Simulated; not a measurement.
# Ba2CaTeO6, PBE with spin-orbit coupling: a self-consistent calculation at fixed positions

Program: an electronic-structure code (development build), plane waves with its own PAW datasets. The cell is strained, with displaced atoms. It was generated, and needn't be a real material.

## Input

Lengths are in Å, energies in eV and positions fractional. Keys for the starting density, mixing and convergence are left out.

```yaml
crystal:
  lattice:
    - [0.057522, 4.297925, 4.283138]
    - [4.297736, 0.040157, 4.300503]
    - [4.339286, 4.35684, -0.001394]
  atoms:
    - { symbol: Ba, position: [0.241067, 0.253271, 0.267722] }
    - { symbol: Ba, position: [0.787486, 0.742275, 0.765309] }
    - { symbol: Ca, position: [0.975594, 0.060634, 0.007787] }
    - { symbol: Te, position: [0.498237, 0.500821, 0.491026] }
    - { symbol: O, position: [0.744302, 0.294959, 0.251321] }
    - { symbol: O, position: [0.258728, 0.684855, 0.266979] }
    - { symbol: O, position: [0.29161, 0.709264, 0.745887] }
    - { symbol: O, position: [0.728984, 0.243637, 0.755765] }
    - { symbol: O, position: [0.275645, 0.231089, 0.738308] }
    - { symbol: O, position: [0.716557, 0.759682, 0.278513] }
kpoints:
  mp_grid: { grid: [4, 4, 4], shift: [0.5, 0.5, 0.5] }
magnetization:
  noncollinear: true
  spin_orbit: true
scf:
  occupations: { method: fermi_dirac }
hamiltonian:
  pseudopotentials: { kind: paw_fr }
  xc: pbe
basis:
  ecutwfc: 420
```

## Result

- Free energy: -24119.8524 eV per cell, -2411.9852 eV per atom (its zero depends on the PAW datasets)
- Energy extrapolated to zero smearing: -24119.8524 eV per cell
- Valence electrons: 82
- k-points at the start of the run: 32
- Spin: spinor wavefunctions, with every site's spin moment under 0.01 μB

Electrons near each atom are the smooth valence density's integral over a sphere (radii in Å: Ba 1.40, Ca 1.40, Te 1.40, O 0.95). The spheres may overlap, only waves up to 11 Å⁻¹ are summed, and the values aren't ionic charges.

| Atom | Electrons |
|---|---|
| Ba 1 | 7.35 |
| Ba 2 | 7.34 |
| Ca 3 | 8.94 |
| Te 4 | 14.62 |
| O 5 | 5.76 |
| O 6 | 5.64 |
| O 7 | 5.62 |
| O 8 | 5.62 |
| O 9 | 5.65 |
| O 10 | 5.61 |

Long-wave Fourier components of the smooth valence density, as its integral over the cell times exp(-iG·r), in electrons:

| h k l | d, Å | Re | Im |
|---|---|---|---|
| 0 0 1 | 5.000 | -6.78 | -0.89 |
| 1 1 1 | 4.998 | -6.85 | -2.25 |
| 0 1 0 | 4.936 | -9.62 | -3.18 |
| 1 0 0 | 4.910 | -7.65 | 0.95 |
| 1 0 1 | 4.306 | 18.4 | 2.65 |
| 1 1 0 | 4.293 | 17.6 | 0.15 |
| 0 1 1 | 4.289 | 17.6 | 0.00 |
| 1 1 2 | 3.075 | 12.4 | -3.36 |
| 0 1 -1 | 3.047 | 12.8 | -5.21 |
| 1 2 1 | 3.040 | 11.4 | 0.26 |
| 2 1 1 | 3.033 | 12.3 | -6.24 |
| 1 0 -1 | 3.028 | 13.1 | 2.28 |
| 1 -1 0 | 3.004 | 12.6 | 4.79 |
| 1 0 2 | 2.614 | -1.99 | -0.76 |

This state isn't known to be the ground state.
